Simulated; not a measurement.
# Rb2Br5W, PBE: a self-consistent calculation at fixed positions

Program: an electronic-structure code (development build), plane waves with its own PAW datasets. The cell is a crystal's, with a point defect. It was generated, and needn't be a real material.

## Input

Lengths are in Å, energies in eV and positions fractional. Keys for the starting density, mixing and convergence are left out.

```yaml
crystal:
  lattice:
    - [0.015872, 5.292312, 5.477215]
    - [5.124827, 0.085164, 5.407923]
    - [5.142709, 5.240901, 0.067282]
  atoms:
    - { symbol: Rb, position: [0.252613, 0.236973, 0.274212] }
    - { symbol: Rb, position: [0.770854, 0.730182, 0.74442] }
    - { symbol: Br, position: [0.766321, 0.233115, 0.231962] }
    - { symbol: Br, position: [0.230332, 0.767548, 0.237516] }
    - { symbol: Br, position: [0.236058, 0.766282, 0.760091] }
    - { symbol: Br, position: [0.764805, 0.227887, 0.763201] }
    - { symbol: Br, position: [0.244709, 0.250619, 0.745203] }
    - { symbol: W, position: [0.003872, 0.002011, 0.001197] }
kpoints:
  mp_grid: { grid: [3, 3, 3], shift: [0.5, 0.0, 0.0] }
magnetization:
  spin_polarized: false
scf:
  occupations: { method: fermi_dirac }
  lower_state_search: "off"
hamiltonian:
  pseudopotentials: { kind: paw }
  xc: pbe
basis:
  ecutwfc: 420
```

## Result

- Free energy: -30841.5753 eV per cell, -3855.1969 eV per atom (its zero depends on the PAW datasets)
- Energy extrapolated to zero smearing: -30841.3845 eV per cell
- Valence electrons: 67
- k-points at the start of the run: 14
- Spin: not polarised

Electrons near each atom are the smooth valence density's integral over a sphere (radii in Å: Rb 1.40, Br 1.40, W 1.40). The spheres may overlap, only waves up to 11 Å⁻¹ are summed, and the values aren't ionic charges.

| Atom | Electrons |
|---|---|
| Rb 1 | 7.44 |
| Rb 2 | 7.44 |
| Br 3 | 6.23 |
| Br 4 | 6.20 |
| Br 5 | 6.18 |
| Br 6 | 6.16 |
| Br 7 | 6.08 |
| W 8 | 12.50 |

Long-wave Fourier components of the smooth valence density, as its integral over the cell times exp(-iG·r), in electrons:

| h k l | d, Å | Re | Im |
|---|---|---|---|
| 1 1 1 | 6.124 | 14.7 | -6.27 |
| 1 0 0 | 6.098 | 15.0 | -6.15 |
| 0 0 1 | 6.024 | 12.0 | 5.85 |
| 0 1 0 | 5.996 | 13.9 | -5.93 |
| 1 1 0 | 5.408 | 14.0 | -0.73 |
| 1 0 1 | 5.223 | 3.27 | 1.79 |
| 0 1 1 | 5.126 | 3.27 | -0.81 |
| 2 1 1 | 3.806 | 15.7 | -2.44 |
| 1 0 -1 | 3.721 | 15.4 | 0.01 |
| 1 2 1 | 3.719 | 15.5 | 0.12 |
| 0 1 -1 | 3.709 | 15.4 | 1.40 |
| 1 1 2 | 3.670 | 7.46 | -1.54 |
| 1 -1 0 | 3.646 | 7.57 | -1.71 |
| 2 2 1 | 3.259 | 8.54 | 2.73 |

This state isn't known to be the ground state.
